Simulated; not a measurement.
# SeNd, LDA +U with spin-orbit coupling: a self-consistent calculation at fixed positions

Program: an electronic-structure code (development build), plane waves with its own PAW datasets. The cell is a known structure type with other elements put in, then strained and with its atoms displaced. It was generated, and needn't be a real material.

## Input

Lengths are in Å, energies in eV and positions fractional. Keys for the starting density, mixing and convergence are left out.

```yaml
crystal:
  lattice:
    - [-0.035445, 2.899536, 2.968125]
    - [2.882987, -0.007407, 2.940087]
    - [2.875035, 2.863545, 0.000546]
  atoms:
    - { symbol: Se, position: [0.426853, 0.487261, 0.595301] }
    - { symbol: Nd, position: [0.984391, 0.041991, 0.017521] }
kpoints:
  mp_grid: { grid: [5, 5, 5], shift: [0.0, 0.0, 0.0] }
magnetization:
  noncollinear: true
  spin_orbit: true
scf:
  occupations: { method: fermi_dirac }
hamiltonian:
  pseudopotentials: { kind: paw_fr }
  xc: lda
  hubbard:
    projectors: all-electron-ortho-atomic
    sites: [{ species: Nd, l: f, u_eff: 1.78 }]
basis:
  ecutwfc: 420
```

## Result

- Free energy: -12535.8004 eV per cell, -6267.9002 eV per atom (its zero depends on the PAW datasets)
- Energy extrapolated to zero smearing: -12535.7483 eV per cell
- Valence electrons: 30
- k-points at the start of the run: 63
- Spin: spinor wavefunctions, with every site's spin moment under 0.01 μB

Electrons near each atom are the smooth valence density's integral over a sphere (radii in Å: Se 1.40, Nd 1.40). The spheres may overlap, only waves up to 11 Å⁻¹ are summed, and the values aren't ionic charges.

| Atom | Electrons |
|---|---|
| Se 1 | 15.28 |
| Nd 2 | 11.67 |

Eigenvalues of the Hubbard occupation matrices (spin and orbital together):

- Nd 2 4f: 0.01 0.01 0.01 0.01 0.01 0.01 0.02 0.02 0.02 0.02 0.71 0.71 0.94 0.94

Long-wave Fourier components of the smooth valence density, as the integral over the cell of the density times exp(-iG·r), in electrons:

| h k l | d, Å | Re | Im |
|---|---|---|---|
| 1 0 0 | 3.400 | -2.99 | -4.50 |
| 0 1 0 | 3.357 | -4.42 | -2.91 |
| 1 1 1 | 3.345 | -4.47 | -1.36 |
| 0 0 1 | 3.344 | -2.20 | 5.79 |
| 1 1 0 | 2.954 | 15.6 | 4.49 |
| 0 1 1 | 2.896 | 15.1 | -7.60 |
| 1 0 1 | 2.885 | 16.8 | -1.55 |
| 1 0 -1 | 2.078 | 7.39 | 7.78 |
| 2 1 1 | 2.074 | 10.9 | 2.53 |
| 1 -1 0 | 2.059 | 10.7 | 4.19 |
| 1 2 1 | 2.058 | 10.9 | -1.59 |
| 0 1 -1 | 2.054 | 9.59 | 4.51 |
| 1 1 2 | 2.029 | 9.33 | -6.09 |
| 2 1 0 | 1.786 | -1.38 | -5.92 |

A later search on this cell and these settings reached a lower state, so the state above isn't the ground state. An open f shell has many self-consistent states, and a run often ends in a higher one.
